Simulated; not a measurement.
# ScGe2, a composed functional: a self-consistent calculation at fixed positions

Program: an electronic-structure code (development build), plane waves with its own PAW datasets. The cell is a known structure type with other elements put in, at an estimated volume. It was generated, and needn't be a real material.

## Input

Lengths are in Å, energies in eV and positions fractional. Keys for the starting density, mixing and convergence are left out.

```yaml
crystal:
  lattice:
    - [2.132251, 3.693162, 0.0]
    - [-2.132251, 3.693162, 0.0]
    - [0.0, 0.0, 3.520243]
  atoms:
    - { symbol: Sc, position: [0.0, 0.0, 0.0] }
    - { symbol: Ge, position: [0.3333, 0.3334, 0.5] }
    - { symbol: Ge, position: [0.6666, 0.6667, 0.5] }
kpoints:
  mp_grid: { grid: [5, 5, 5], shift: [0.0, 0.0, 0.0] }
magnetization:
  spin_polarized: false
scf:
  occupations: { method: fermi_dirac }
  lower_state_search: "off"
hamiltonian:
  pseudopotentials: { kind: paw }
  xc: { exchange: r2scan, correlation: pbe }
basis:
  ecutwfc: 500
```

## Result

- Free energy: -10745.8334 eV per cell, -3581.9445 eV per atom (its zero depends on the PAW datasets)
- Energy extrapolated to zero smearing: -10745.8047 eV per cell
- Valence electrons: 39
- k-points at the start of the run: 27
- Spin: not polarised

Electrons near each atom are the smooth valence density's integral over a sphere (radii in Å: Sc 1.40, Ge 1.40). The spheres may overlap, only waves up to 11 Å⁻¹ are summed, and the values aren't ionic charges.

| Atom | Electrons |
|---|---|
| Sc 1 | 9.42 |
| Ge 2 | 13.23 |
| Ge 3 | 13.23 |

Long-wave Fourier components of the smooth valence density, as its integral over the cell times exp(-iG·r), in electrons:

| h k l | d, Å | Re | Im |
|---|---|---|---|
| 0 1 0 | 3.693 | -3.45 | 0.00 |
| 1 0 0 | 3.693 | -3.45 | 0.00 |
| 1 1 0 | 3.693 | -3.44 | 0.00 |
| 0 0 1 | 3.520 | -13.9 | 0.00 |
| 0 1 1 | 2.548 | 14.1 | 0.00 |
| 0 1 -1 | 2.548 | 14.1 | 0.00 |
| 1 0 1 | 2.548 | 14.1 | 0.00 |
| 1 0 -1 | 2.548 | 14.1 | 0.00 |
| 1 1 1 | 2.548 | 14.1 | 0.00 |
| 1 1 -1 | 2.548 | 14.1 | 0.00 |
| 1 -1 0 | 2.132 | 19.8 | 0.01 |
| 1 2 0 | 2.132 | 19.8 | 0.00 |
| 2 1 0 | 2.132 | 19.8 | 0.00 |
| 0 2 0 | 1.847 | -3.11 | 0.00 |

This state isn't known to be the ground state.
